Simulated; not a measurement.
# Cd6Lu2, a composed functional: a self-consistent calculation at fixed positions

Program: an electronic-structure code (development build), plane waves with its own PAW datasets. The cell is strained, with displaced atoms. It was generated, and needn't be a real material.

## Input

Lengths are in Å, energies in eV and positions fractional. Keys for the starting density, mixing and convergence are left out.

```yaml
crystal:
  lattice:
    - [3.468015, 5.107798, 0.000566]
    - [3.467772, -5.107634, -0.000307]
    - [-0.000173, -0.000396, -4.634372]
  atoms:
    - { symbol: Cd, position: [0.319365, 0.124137, 0.75711] }
    - { symbol: Cd, position: [0.702127, 0.876395, 0.22716] }
    - { symbol: Cd, position: [0.123155, 0.304925, 0.252128] }
    - { symbol: Cd, position: [0.879026, 0.68983, 0.776471] }
    - { symbol: Lu, position: [0.383515, 0.627623, 0.742167] }
    - { symbol: Lu, position: [0.627966, 0.369315, 0.246825] }
    - { symbol: Cd, position: [0.829004, 0.176142, 0.763588] }
    - { symbol: Cd, position: [0.17646, 0.826983, 0.234501] }
kpoints:
  mp_grid: { grid: [3, 3, 4], shift: [0.5, 0.5, 0.5] }
magnetization:
  spin_polarized: false
scf:
  occupations: { method: fermi_dirac, width: 0.0236 }
  lower_state_search: "off"
hamiltonian:
  pseudopotentials: { kind: paw }
  xc:
    exchange: { pbe: { weight: 1.0, kappa: 1.002, mu: 0.2757 } }
    correlation: pbe
basis:
  ecutwfc: 420
```

## Result

- Free energy: -79448.7894 eV per cell, -9931.0987 eV per atom (its zero depends on the PAW datasets)
- Energy extrapolated to zero smearing: -79448.7783 eV per cell
- Valence electrons: 170
- k-points at the start of the run: 18
- Spin: not polarised

Electrons near each atom are the smooth valence density's integral over a sphere (radii in Å: Cd 1.40, Lu 1.40). The spheres may overlap, only waves up to 11 Å⁻¹ are summed, and the values aren't ionic charges.

| Atom | Electrons |
|---|---|
| Cd 1 | 18.95 |
| Cd 2 | 18.96 |
| Cd 3 | 18.94 |
| Cd 4 | 18.96 |
| Lu 5 | 22.92 |
| Lu 6 | 22.94 |
| Cd 7 | 18.91 |
| Cd 8 | 18.90 |

Long-wave Fourier components of the smooth valence density, as its integral over the cell times exp(-iG·r), in electrons:

| h k l | d, Å | Re | Im |
|---|---|---|---|
| 1 0 0 | 5.738 | -2.70 | 1.55 |
| 0 1 0 | 5.738 | -1.60 | -0.70 |
| 1 -1 0 | 5.108 | 6.96 | -1.06 |
| 0 0 1 | 4.634 | 8.11 | -0.08 |
| 1 0 -1 | 3.606 | -4.32 | 6.43 |
| 0 1 1 | 3.605 | -4.87 | 1.92 |
| 0 1 -1 | 3.605 | 10.5 | 3.56 |
| 1 0 1 | 3.605 | 9.15 | 1.62 |
| 1 1 0 | 3.468 | 13.1 | -0.18 |
| 1 -1 -1 | 3.433 | 7.53 | -2.04 |
| 1 -1 1 | 3.432 | -6.75 | -3.15 |
| 2 -1 0 | 3.057 | -4.78 | 1.55 |
| 1 -2 0 | 3.057 | -3.76 | -2.00 |
| 2 0 0 | 2.869 | -32.0 | 3.02 |

This state isn't known to be the ground state.
